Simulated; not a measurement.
# NCOH, PBE: a self-consistent calculation at fixed positions

Program: an electronic-structure code (development build), plane waves with its own PAW datasets. The system is an isolated atom, molecule or cluster in a periodic box.

## Input

Lengths are in Å, energies in eV and positions fractional. Keys for the starting density, mixing and convergence are left out.

```yaml
crystal:
  lattice:
    - [10.077534, 0.0, 0.0]
    - [0.0, 11.016255, 0.0]
    - [0.0, 0.0, 10.843557]
  atoms:
    - { symbol: "N", position: [0.557234794, 0.405036138, 0.411486867] }
    - { symbol: C, position: [0.504169906, 0.491924325, 0.4517126] }
    - { symbol: O, position: [0.442765206, 0.594963862, 0.500834695] }
    - { symbol: H, position: [0.459080895, 0.593105826, 0.588513133] }
kpoints:
  mp_grid: { grid: [1, 1, 1], shift: [0.0, 0.0, 0.0] }
magnetization:
  spin_polarized: false
scf:
  occupations: { method: cold, width: 0.1641 }
  lower_state_search: "off"
hamiltonian:
  pseudopotentials: { kind: paw }
  xc: pbe
basis:
  ecutwfc: 420
```

## Result

- Free energy: -1215.9026 eV per cell, -303.9757 eV per atom (its zero depends on the PAW datasets)
- Energy extrapolated to zero smearing: -1215.9026 eV per cell
- Valence electrons: 16
- k-points at the start of the run: 1
- Spin: not polarised

Electrons near each atom are the smooth valence density's integral over a sphere (radii in Å: N 1.02, C 1.06, O 0.95, H 0.66). The spheres may overlap, only waves up to 11 Å⁻¹ are summed, and the values aren't ionic charges.

| Atom | Electrons |
|---|---|
| N 1 | 5.18 |
| C 2 | 4.90 |
| O 3 | 5.91 |
| H 4 | 1.04 |

Long-wave Fourier components of the smooth valence density, as its integral over the cell times exp(-iG·r), in electrons:

| h k l | d, Å | Re | Im |
|---|---|---|---|
| 0 1 0 | 11.016 | -13.4 | 0.69 |
| 0 0 1 | 10.844 | -14.4 | -3.42 |
| 1 0 0 | 10.078 | -14.6 | -0.39 |
| 0 1 1 | 7.728 | 10.3 | 1.79 |
| 0 1 -1 | 7.728 | 13.8 | -3.97 |
| 1 1 0 | 7.436 | 14.5 | -0.33 |
| 1 -1 0 | 7.436 | 9.97 | 0.97 |
| 1 0 1 | 7.382 | 14.2 | 3.75 |
| 1 0 -1 | 7.382 | 12.1 | -2.45 |
| 1 1 1 | 6.132 | -12.3 | -2.59 |
| 1 1 -1 | 6.132 | -13.8 | 3.56 |
| 1 -1 1 | 6.132 | -11.4 | -3.70 |
| 1 -1 -1 | 6.132 | -6.61 | 0.63 |
| 0 2 0 | 5.508 | 7.05 | -1.12 |

This state isn't known to be the ground state.
